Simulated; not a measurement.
# Sc2S2, a composed functional: a self-consistent calculation at fixed positions

Program: an electronic-structure code (development build), plane waves with its own PAW datasets. The cell is strained, with displaced atoms. It was generated, and needn't be a real material.

## Input

Lengths are in Å, energies in eV and positions fractional. Keys for the starting density, mixing and convergence are left out.

```yaml
crystal:
  lattice:
    - [-2.644652, 5.153019, 2.645502]
    - [2.696819, 0.022211, 2.653249]
    - [2.696255, 2.590924, 0.022774]
  atoms:
    - { symbol: Sc, position: [0.25862, 0.756809, 0.492643] }
    - { symbol: Sc, position: [0.759276, 0.238663, 0.476355] }
    - { symbol: S, position: [0.013392, 0.985298, 0.007246] }
    - { symbol: S, position: [0.502533, 0.499804, 0.987739] }
kpoints:
  mp_grid: { grid: [3, 6, 6], shift: [0.5, 0.5, 0.0] }
magnetization:
  spin_polarized: false
scf:
  occupations: { method: fermi_dirac }
  lower_state_search: "off"
hamiltonian:
  pseudopotentials: { kind: paw }
  xc: { exchange: { rpbe: 0.18, b88: 0.82 }, correlation: pbe }
basis:
  ecutwfc: 420
```

## Result

- Free energy: -6100.0241 eV per cell, -1525.0060 eV per atom (its zero depends on the PAW datasets)
- Energy extrapolated to zero smearing: -6099.9828 eV per cell
- Valence electrons: 34
- k-points at the start of the run: 54
- Spin: not polarised

Electrons near each atom are the smooth valence density's integral over a sphere (radii in Å: Sc 1.40, S 1.32). The spheres may overlap, only waves up to 11 Å⁻¹ are summed, and the values aren't ionic charges.

| Atom | Electrons |
|---|---|
| Sc 1 | 9.66 |
| Sc 2 | 9.60 |
| S 3 | 5.52 |
| S 4 | 5.52 |

Long-wave Fourier components of the smooth valence density, as its integral over the cell times exp(-iG·r), in electrons:

| h k l | d, Å | Re | Im |
|---|---|---|---|
| 1 0 0 | 6.055 | 0.02 | -0.34 |
| 0 1 1 | 3.239 | -1.47 | -0.27 |
| 0 1 0 | 3.181 | 0.76 | 0.29 |
| 1 0 1 | 3.126 | 0.63 | -0.52 |
| 1 1 1 | 3.067 | -7.28 | -0.65 |
| 1 -1 0 | 3.033 | -7.34 | 0.37 |
| 0 0 1 | 3.032 | -7.29 | -1.18 |
| 2 0 0 | 3.028 | -7.32 | 0.90 |
| 1 -1 -1 | 2.683 | 15.5 | -2.39 |
| 1 1 0 | 2.640 | 15.3 | -0.49 |
| 2 0 1 | 2.578 | 14.8 | -0.48 |
| 1 0 -1 | 2.428 | -0.54 | 0.19 |
| 2 1 1 | 2.413 | 1.07 | -0.29 |
| 2 -1 0 | 2.403 | -0.68 | -0.30 |

This state isn't known to be the ground state.
